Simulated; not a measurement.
# Ru, PBE: a self-consistent calculation at fixed positions

Program: an electronic-structure code (development build), plane waves with its own PAW datasets. The system is an isolated atom, molecule or cluster in a periodic box.

## Input

Lengths are in Å, energies in eV and positions fractional. Keys for the starting density, mixing and convergence are left out.

```yaml
crystal:
  lattice:
    - [8.430683, 0.0, 0.0]
    - [0.0, 8.256006, 0.0]
    - [0.0, 0.0, 8.575537]
  atoms:
    - { symbol: Ru, position: [0.5, 0.5, 0.5], spin: 4.0 }
kpoints:
  mp_grid: { grid: [1, 1, 1], shift: [0.0, 0.0, 0.0] }
magnetization:
  spin_polarized: true
scf:
  occupations: { method: fermi_dirac, width: 0.0779 }
hamiltonian:
  pseudopotentials: { kind: paw }
  xc: pbe
basis:
  ecutwfc: 420
```

## Result

- Free energy: -5871.9652 eV per cell, -5871.9652 eV per atom (its zero depends on the PAW datasets)
- Energy extrapolated to zero smearing: -5871.9589 eV per cell
- Valence electrons: 16
- k-points at the start of the run: 1
- Spin: collinear
- Total spin moment of the cell: about 4.0 μB

Electrons near each atom are the smooth valence density's integral over a sphere (radii in Å: Ru 1.40). The spheres may overlap, only waves up to 11 Å⁻¹ are summed, and the values aren't ionic charges. The spin moments are the program's own, from other spheres that don't overlap.

| Atom | Electrons | Spin moment, μB |
|---|---|---|
| Ru 1 | 14.45 | 3.98 |

Long-wave Fourier components of the smooth valence density, as its integral over the cell times exp(-iG·r), in electrons:

| h k l | d, Å | Re | Im |
|---|---|---|---|
| 0 0 1 | 8.575 | -14.9 | 0.00 |
| 1 0 0 | 8.431 | -14.8 | 0.00 |
| 0 1 0 | 8.256 | -14.8 | 0.00 |
| 1 0 1 | 6.012 | 13.8 | 0.00 |
| 1 0 -1 | 6.012 | 13.8 | 0.00 |
| 0 1 1 | 5.948 | 13.8 | 0.00 |
| 0 1 -1 | 5.948 | 13.8 | 0.00 |
| 1 1 0 | 5.899 | 13.8 | 0.00 |
| 1 -1 0 | 5.899 | 13.8 | 0.00 |
| 1 1 1 | 4.860 | -12.9 | 0.00 |
| 1 1 -1 | 4.860 | -12.9 | 0.00 |
| 1 -1 1 | 4.860 | -12.9 | 0.00 |
| 1 -1 -1 | 4.860 | -12.9 | 0.00 |
| 0 0 2 | 4.288 | 12.2 | 0.00 |

This state isn't known to be the ground state.
